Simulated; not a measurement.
# Cr3AlB4, a composed functional: a self-consistent calculation at fixed positions

Program: an electronic-structure code (development build), plane waves with its own PAW datasets. The cell is strained, with displaced atoms. It was generated, and needn't be a real material.

## Input

Lengths are in Å, energies in eV and positions fractional. Keys for the starting density, mixing and convergence are left out.

```yaml
crystal:
  lattice:
    - [3.006135, -0.026464, 0.014166]
    - [-0.071133, 8.172213, 0.08944]
    - [0.014071, 0.033052, 3.040179]
  atoms:
    - { symbol: Cr, position: [0.06001, 0.32767, 0.048254] }
    - { symbol: Cr, position: [0.02216, 0.702379, 0.083542] }
    - { symbol: Al, position: [0.497788, 0.499886, 0.483679] }
    - { symbol: B, position: [0.56599, 0.213779, 0.456719] }
    - { symbol: B, position: [0.502716, 0.775304, 0.489843] }
    - { symbol: B, position: [0.969891, 0.111681, 0.489036] }
    - { symbol: B, position: [0.95909, 0.894226, 0.51473] }
    - { symbol: Cr, position: [0.516756, 0.017118, 0.013518] }
kpoints:
  mp_grid: { grid: [6, 3, 6], shift: [0.0, 0.5, 0.5] }
magnetization:
  spin_polarized: false
scf:
  occupations: { method: fermi_dirac }
  lower_state_search: "off"
hamiltonian:
  pseudopotentials: { kind: paw }
  xc: { exchange: r2scan, correlation: pbesol }
basis:
  ecutwfc: 500
```

## Result

- Free energy: -11330.4977 eV per cell, -1416.3122 eV per atom (its zero depends on the PAW datasets)
- Energy extrapolated to zero smearing: -11330.4226 eV per cell
- Valence electrons: 57
- k-points at the start of the run: 54
- Spin: not polarised

Electrons near each atom are the smooth valence density's integral over a sphere (radii in Å: Cr 1.40, Al 1.40, B 1.15). The spheres may overlap, only waves up to 11 Å⁻¹ are summed, and the values aren't ionic charges.

| Atom | Electrons |
|---|---|
| Cr 1 | 13.85 |
| Cr 2 | 14.03 |
| Al 3 | 2.64 |
| B 4 | 3.51 |
| B 5 | 3.37 |
| B 6 | 3.63 |
| B 7 | 3.42 |
| Cr 8 | 13.95 |

Long-wave Fourier components of the smooth valence density, as its integral over the cell times exp(-iG·r), in electrons:

| h k l | d, Å | Re | Im |
|---|---|---|---|
| 0 1 0 | 8.170 | 5.77 | -0.51 |
| 0 2 0 | 4.085 | -6.21 | 0.29 |
| 0 0 1 | 3.039 | 20.5 | -9.14 |
| 1 0 0 | 3.006 | 8.28 | -2.52 |
| 0 1 1 | 2.869 | 2.01 | 0.75 |
| 1 -1 0 | 2.837 | -12.5 | 1.63 |
| 0 1 -1 | 2.829 | -0.95 | -2.98 |
| 1 1 0 | 2.805 | -14.7 | 5.47 |
| 0 3 0 | 2.723 | 21.1 | -7.50 |
| 0 2 1 | 2.465 | -1.59 | 5.33 |
| 1 -2 0 | 2.442 | -18.6 | -0.37 |
| 0 2 -1 | 2.413 | -0.21 | -3.46 |
| 1 2 0 | 2.401 | -14.2 | 6.50 |
| 1 0 1 | 2.148 | 3.98 | -7.93 |

This state isn't known to be the ground state.
